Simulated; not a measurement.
# F6Cr2Au2, a composed functional: a self-consistent calculation at fixed positions

Program: an electronic-structure code (development build), plane waves with its own PAW datasets. The cell is a known structure type with other elements put in, at an estimated volume. It was generated, and needn't be a real material.

## Input

Lengths are in Å, energies in eV and positions fractional. Keys for the starting density, mixing and convergence are left out.

```yaml
crystal:
  lattice:
    - [-2.81574361, 2.81574361, 3.73209861]
    - [2.81574361, -2.81574361, 3.73209861]
    - [2.81574361, 2.81574361, -3.73209861]
  atoms:
    - { symbol: F, position: [0.75, 0.25, 0.5] }
    - { symbol: F, position: [0.25, 0.75, 0.5] }
    - { symbol: Cr, position: [0.5, 0.0, 0.5] }
    - { symbol: Cr, position: [0.0, 0.5, 0.5] }
    - { symbol: Au, position: [0.25, 0.25, 0.0] }
    - { symbol: Au, position: [0.75, 0.75, 0.0] }
    - { symbol: F, position: [0.732, 0.232, 0.964] }
    - { symbol: F, position: [0.232, 0.268, 0.5] }
    - { symbol: F, position: [0.268, 0.768, 0.036] }
    - { symbol: F, position: [0.768, 0.732, 0.5] }
kpoints:
  mp_grid: { grid: [4, 4, 5], shift: [0.0, 0.0, 0.0] }
magnetization:
  spin_polarized: false
scf:
  occupations: { method: fermi_dirac, width: 0.0648 }
  lower_state_search: "off"
hamiltonian:
  pseudopotentials: { kind: paw }
  xc: { exchange: rpbe, correlation: pbe }
basis:
  ecutwfc: 420
```

## Result

- Free energy: -37946.8437 eV per cell, -3794.6844 eV per atom (its zero depends on the PAW datasets)
- Energy extrapolated to zero smearing: -37946.7507 eV per cell
- Valence electrons: 108
- k-points at the start of the run: 27
- Spin: not polarised

Electrons near each atom are the smooth valence density's integral over a sphere (radii in Å: F 0.96, Cr 1.40, Au 1.40). The spheres may overlap, only waves up to 11 Å⁻¹ are summed, and the values aren't ionic charges.

| Atom | Electrons |
|---|---|
| F 1 | 6.78 |
| F 2 | 6.78 |
| Cr 3 | 14.35 |
| Cr 4 | 14.35 |
| Au 5 | 17.62 |
| Au 6 | 17.62 |
| F 7 | 6.74 |
| F 8 | 6.74 |
| F 9 | 6.74 |
| F 10 | 6.74 |

Long-wave Fourier components of the smooth valence density, as its integral over the cell times exp(-iG·r), in electrons:

| h k l | d, Å | Re | Im |
|---|---|---|---|
| 1 -1 0 | 3.982 | -5.31 | 0.00 |
| 0 0 1 | 3.982 | -5.31 | 0.00 |
| 1 1 -1 | 3.732 | 5.19 | 0.00 |
| 1 -1 1 | 2.816 | 30.1 | 0.00 |
| 1 -1 -1 | 2.816 | 30.1 | 0.00 |
| 0 2 -1 | 2.723 | -29.0 | 0.00 |
| 1 1 0 | 2.723 | -29.0 | 0.00 |
| 1 1 -2 | 2.723 | -29.0 | 0.00 |
| 2 0 -1 | 2.723 | -29.0 | 0.00 |
| 1 -2 0 | 2.386 | -4.22 | 0.00 |
| 1 -2 1 | 2.386 | 4.22 | 0.00 |
| 0 1 1 | 2.386 | 4.22 | 0.00 |
| 0 1 -2 | 2.386 | -4.22 | 0.00 |
| 1 0 1 | 2.386 | -4.22 | 0.00 |

This state isn't known to be the ground state.
